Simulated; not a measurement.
# Mg, PBE: a self-consistent calculation at fixed positions

Program: an electronic-structure code (development build), plane waves with its own PAW datasets. The system is an isolated atom, molecule or cluster in a periodic box.

## Input

Lengths are in Å, energies in eV and positions fractional. Keys for the starting density, mixing and convergence are left out.

```yaml
crystal:
  lattice:
    - [11.075291, 0.0, 0.0]
    - [0.0, 9.141945, 0.0]
    - [0.0, 0.0, 10.313022]
  atoms:
    - { symbol: Mg, position: [0.508231, 0.385985, 0.150343] }
kpoints:
  mp_grid: { grid: [1, 1, 1], shift: [0.0, 0.0, 0.0] }
magnetization:
  spin_polarized: false
scf:
  occupations: { method: fermi_dirac }
  lower_state_search: "off"
hamiltonian:
  pseudopotentials: { kind: paw }
  xc: pbe
basis:
  ecutwfc: 420
```

## Result

- Free energy: -1922.3137 eV per cell, -1922.3137 eV per atom (its zero depends on the PAW datasets)
- Energy extrapolated to zero smearing: -1922.3137 eV per cell
- Valence electrons: 10
- k-points at the start of the run: 1
- Spin: not polarised

Electrons near each atom are the smooth valence density's integral over a sphere (radii in Å: Mg 1.40). The spheres may overlap, only waves up to 11 Å⁻¹ are summed, and the values aren't ionic charges.

| Atom | Electrons |
|---|---|
| Mg 1 | 8.70 |

Long-wave Fourier components of the smooth valence density, as its integral over the cell times exp(-iG·r), in electrons:

| h k l | d, Å | Re | Im |
|---|---|---|---|
| 1 0 0 | 11.075 | -9.59 | 0.50 |
| 0 0 1 | 10.313 | 5.59 | -7.73 |
| 0 1 0 | 9.142 | -7.11 | -6.18 |
| 1 0 1 | 7.548 | -5.00 | 7.72 |
| 1 0 -1 | 7.548 | -5.77 | -7.16 |
| 1 1 0 | 7.050 | 7.16 | 5.61 |
| 1 -1 0 | 7.050 | 6.54 | -6.32 |
| 0 1 1 | 6.841 | -8.82 | 2.05 |
| 0 1 -1 | 6.841 | 0.81 | -9.01 |
| 1 1 1 | 5.820 | 8.43 | -2.42 |
| 1 1 -1 | 5.820 | -0.34 | 8.76 |
| 1 -1 1 | 5.820 | -1.24 | -8.68 |
| 1 -1 -1 | 5.820 | 8.63 | 1.54 |
| 2 0 0 | 5.538 | 8.63 | -0.90 |

This state isn't known to be the ground state.
